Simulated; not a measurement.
# Cu2F8Na4, PBE: a self-consistent calculation at fixed positions

Program: an electronic-structure code (development build), plane waves with its own PAW datasets. The cell is strained, with displaced atoms. It was generated, and needn't be a real material.

## Input

Lengths are in Å, energies in eV and positions fractional. Keys for the starting density, mixing and convergence are left out.

```yaml
crystal:
  lattice:
    - [3.23125, 0.037736, 0.074816]
    - [0.108229, 9.452575, 0.106697]
    - [-0.112746, 0.061028, 5.50857]
  atoms:
    - { symbol: Cu, position: [0.981108, 0.994332, 0.984331] }
    - { symbol: Cu, position: [0.980443, 0.507176, 0.494919] }
    - { symbol: F, position: [0.574694, 0.458601, 0.277999] }
    - { symbol: F, position: [0.446181, 0.937164, 0.224041] }
    - { symbol: F, position: [0.448767, 0.546325, 0.728012] }
    - { symbol: F, position: [0.558239, 0.037083, 0.78096] }
    - { symbol: Na, position: [0.553662, 0.184959, 0.42683] }
    - { symbol: Na, position: [0.476277, 0.685799, 0.064057] }
    - { symbol: Na, position: [0.527661, 0.82746, 0.574037] }
    - { symbol: Na, position: [0.537448, 0.325479, 0.915762] }
    - { symbol: F, position: [0.99409, 0.186728, 0.148943] }
    - { symbol: F, position: [0.970158, 0.689346, 0.373626] }
    - { symbol: F, position: [0.975636, 0.81304, 0.867846] }
    - { symbol: F, position: [0.019133, 0.311128, 0.657409] }
kpoints:
  mp_grid: { grid: [6, 2, 3], shift: [0.0, 0.0, 0.5] }
magnetization:
  spin_polarized: false
scf:
  occupations: { method: fermi_dirac }
  lower_state_search: "off"
hamiltonian:
  pseudopotentials: { kind: paw }
  xc: pbe
basis:
  ecutwfc: 420
```

## Result

- Free energy: -25670.6323 eV per cell, -1833.6166 eV per atom (its zero depends on the PAW datasets)
- Energy extrapolated to zero smearing: -25670.4801 eV per cell
- Valence electrons: 130
- k-points at the start of the run: 20
- Spin: not polarised

Electrons near each atom are the smooth valence density's integral over a sphere (radii in Å: Cu 1.40, F 0.96, Na 1.40). The spheres may overlap, only waves up to 11 Å⁻¹ are summed, and the values aren't ionic charges.

| Atom | Electrons |
|---|---|
| Cu 1 | 19.12 |
| Cu 2 | 19.07 |
| F 3 | 6.72 |
| F 4 | 6.69 |
| F 5 | 6.71 |
| F 6 | 6.75 |
| Na 7 | 8.43 |
| Na 8 | 8.41 |
| Na 9 | 8.51 |
| Na 10 | 8.49 |
| F 11 | 6.71 |
| F 12 | 6.74 |
| F 13 | 6.76 |
| F 14 | 6.72 |

Long-wave Fourier components of the smooth valence density, as the integral over the cell of the density times exp(-iG·r), in electrons:

| h k l | d, Å | Re | Im |
|---|---|---|---|
| 0 1 0 | 9.449 | 0.12 | 2.70 |
| 0 0 1 | 5.509 | 0.28 | 2.41 |
| 0 1 1 | 4.805 | 32.4 | 1.99 |
| 0 2 0 | 4.724 | 16.6 | 2.51 |
| 0 1 -1 | 4.714 | 31.2 | -1.18 |
| 0 2 1 | 3.626 | -10.1 | 5.10 |
| 0 2 -1 | 3.548 | 9.99 | 1.28 |
| 1 0 0 | 3.231 | 4.16 | 10.0 |
| 0 3 0 | 3.150 | -1.42 | 5.62 |
| 1 1 0 | 3.080 | 3.47 | 0.43 |
| 1 -1 0 | 3.036 | -3.21 | 1.17 |
| 1 0 1 | 2.790 | 0.12 | -2.21 |
| 1 0 -1 | 2.784 | -0.74 | -2.49 |
| 0 3 1 | 2.761 | 39.7 | 3.18 |

This state isn't known to be the ground state.
